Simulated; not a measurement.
# Na2O10H2Ta2, r2SCAN: a self-consistent calculation at fixed positions

Program: an electronic-structure code (development build), plane waves with its own PAW datasets. The cell is a known structure type with other elements put in, at an estimated volume. It was generated, and needn't be a real material.

## Input

Lengths are in Å, energies in eV and positions fractional. Keys for the starting density, mixing and convergence are left out.

```yaml
crystal:
  lattice:
    - [3.240937, 4.222738, 0.0]
    - [3.240937, -4.222738, 0.0]
    - [2.943556, 0.0, -6.379205]
  atoms:
    - { symbol: Na, position: [0.321, 0.679, 0.25] }
    - { symbol: Na, position: [0.679, 0.321, 0.75] }
    - { symbol: O, position: [0.062, 0.938, 0.25] }
    - { symbol: O, position: [0.938, 0.062, 0.75] }
    - { symbol: H, position: [0.3183, 0.6817, 0.75] }
    - { symbol: H, position: [0.6817, 0.3183, 0.25] }
    - { symbol: O, position: [0.641, 0.741, 0.594] }
    - { symbol: O, position: [0.259, 0.359, 0.906] }
    - { symbol: O, position: [0.359, 0.259, 0.406] }
    - { symbol: O, position: [0.741, 0.641, 0.094] }
    - { symbol: Ta, position: [0.0, 0.0, 0.0] }
    - { symbol: Ta, position: [0.0, 0.0, 0.5] }
    - { symbol: O, position: [0.294, 0.894, 0.89] }
    - { symbol: O, position: [0.106, 0.706, 0.61] }
    - { symbol: O, position: [0.706, 0.106, 0.11] }
    - { symbol: O, position: [0.894, 0.294, 0.39] }
kpoints:
  mp_grid: { grid: [4, 4, 3], shift: [0.5, 0.5, 0.5] }
magnetization:
  spin_polarized: false
scf:
  occupations: { method: fermi_dirac }
  lower_state_search: "off"
hamiltonian:
  pseudopotentials: { kind: paw }
  xc: r2scan
basis:
  ecutwfc: 500
```

## Result

- Free energy: -28571.8415 eV per cell, -1785.7401 eV per atom (its zero depends on the PAW datasets)
- Energy extrapolated to zero smearing: -28571.5339 eV per cell
- Valence electrons: 106
- k-points at the start of the run: 16
- Spin: not polarised

Electrons near each atom are the smooth valence density's integral over a sphere (radii in Å: Na 1.40, O 0.95, H 0.66, Ta 1.40). The spheres may overlap, only waves up to 11 Å⁻¹ are summed, and the values aren't ionic charges.

| Atom | Electrons |
|---|---|
| Na 1 | 8.48 |
| Na 2 | 8.48 |
| O 3 | 5.95 |
| O 4 | 5.95 |
| H 5 | 0.37 |
| H 6 | 0.37 |
| O 7 | 5.57 |
| O 8 | 5.57 |
| O 9 | 5.57 |
| O 10 | 5.57 |
| Ta 11 | 13.25 |
| Ta 12 | 13.25 |
| O 13 | 5.62 |
| O 14 | 5.62 |
| O 15 | 5.62 |
| O 16 | 5.62 |

Long-wave Fourier components of the smooth valence density, as its integral over the cell times exp(-iG·r), in electrons:

| h k l | d, Å | Re | Im |
|---|---|---|---|
| 0 1 0 | 4.829 | 19.8 | 0.00 |
| 1 0 0 | 4.829 | 19.8 | 0.00 |
| 0 1 1 | 4.707 | 8.26 | 0.00 |
| 1 0 1 | 4.707 | -8.26 | 0.00 |
| 1 -1 0 | 4.223 | 14.6 | 0.00 |
| 1 -1 1 | 3.521 | 4.28 | 0.00 |
| 1 -1 -1 | 3.521 | -4.28 | 0.00 |
| 0 1 -1 | 3.337 | -1.34 | 0.00 |
| 1 0 -1 | 3.337 | 1.34 | 0.00 |
| 0 1 2 | 3.218 | 28.2 | 0.00 |
| 1 0 2 | 3.218 | 28.2 | 0.00 |
| 0 0 2 | 3.190 | 0.31 | 0.00 |
| 1 1 0 | 2.943 | 29.4 | 0.00 |
| 1 1 2 | 2.834 | -8.95 | 0.00 |

This state isn't known to be the ground state.
